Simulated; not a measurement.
# Si4Tb2, PBE: a self-consistent calculation at fixed positions

Program: an electronic-structure code (development build), plane waves with its own PAW datasets. The cell matches entry 4344492 of the Crystallography Open Database, at 1.036 times its volume per atom.

## Input

Lengths are in Å, energies in eV and positions fractional. Keys for the starting density, mixing and convergence are left out.

```yaml
crystal:
  lattice:
    - [1.94289687, 3.36519856, 0.0]
    - [-1.94289687, 3.36519856, 4.18937137]
    - [3.88579373, 0.0, 4.18937137]
  atoms:
    - { symbol: Si, position: [0.25, 0.4167, 0.0833] }
    - { symbol: Si, position: [0.75, 0.9167, 0.5833] }
    - { symbol: Si, position: [0.24995, 0.08335, 0.41665] }
    - { symbol: Si, position: [0.74995, 0.58335, 0.91665] }
    - { symbol: Tb, position: [0.0, 0.0, 0.0], spin: 6.0 }
    - { symbol: Tb, position: [0.5, 0.5, 0.5], spin: -6.0 }
kpoints:
  mp_grid: { grid: [5, 4, 4], shift: [0.0, 0.5, 0.5] }
magnetization:
  spin_polarized: true
scf:
  occupations: { method: fermi_dirac, width: 0.0148 }
hamiltonian:
  pseudopotentials: { kind: paw }
  xc: pbe
basis:
  ecutwfc: 420
```

## Result

- Free energy: -22433.8220 eV per cell, -3738.9703 eV per atom (its zero depends on the PAW datasets)
- Energy extrapolated to zero smearing: -22433.8199 eV per cell
- Valence electrons: 54
- k-points at the start of the run: 40
- Spin: collinear
- Total spin moment of the cell: about 0.0 μB

Electrons near each atom are the smooth valence density's integral over a sphere (radii in Å: Si 1.40, Tb 1.40). The spheres may overlap, only waves up to 11 Å⁻¹ are summed, and the values aren't ionic charges. The spin moments are the program's own, from other spheres that don't overlap.

| Atom | Electrons | Spin moment, μB |
|---|---|---|
| Si 1 | 3.85 | 0.00 |
| Si 2 | 3.85 | 0.00 |
| Si 3 | 3.85 | 0.00 |
| Si 4 | 3.85 | 0.00 |
| Tb 5 | 16.85 | 5.83 |
| Tb 6 | 16.85 | -5.83 |

Long-wave Fourier components of the smooth valence density, as its integral over the cell times exp(-iG·r), in electrons:

| h k l | d, Å | Re | Im |
|---|---|---|---|
| 0 1 1 | 4.189 | 20.1 | 0.00 |
| 1 1 0 | 3.365 | 22.1 | 0.00 |
| 1 0 1 | 3.365 | 22.1 | 0.00 |
| 0 1 -1 | 3.365 | 22.1 | 0.00 |
| 1 0 -1 | 2.624 | 21.9 | 0.00 |
| 1 2 1 | 2.624 | 21.9 | 0.00 |
| 1 -1 0 | 2.624 | 21.9 | 0.00 |
| 1 1 2 | 2.624 | 21.9 | 0.00 |
| 0 0 2 | 2.624 | 21.9 | 0.00 |
| 0 2 0 | 2.624 | 21.9 | 0.00 |
| 0 2 2 | 2.095 | 16.5 | 0.00 |
| 2 1 1 | 1.943 | 14.5 | 0.00 |
| 1 2 -1 | 1.943 | 14.5 | 0.00 |
| 1 -1 2 | 1.943 | 14.5 | 0.00 |

This state isn't known to be the ground state. An open f shell has many self-consistent states, and a run often ends in a higher one.
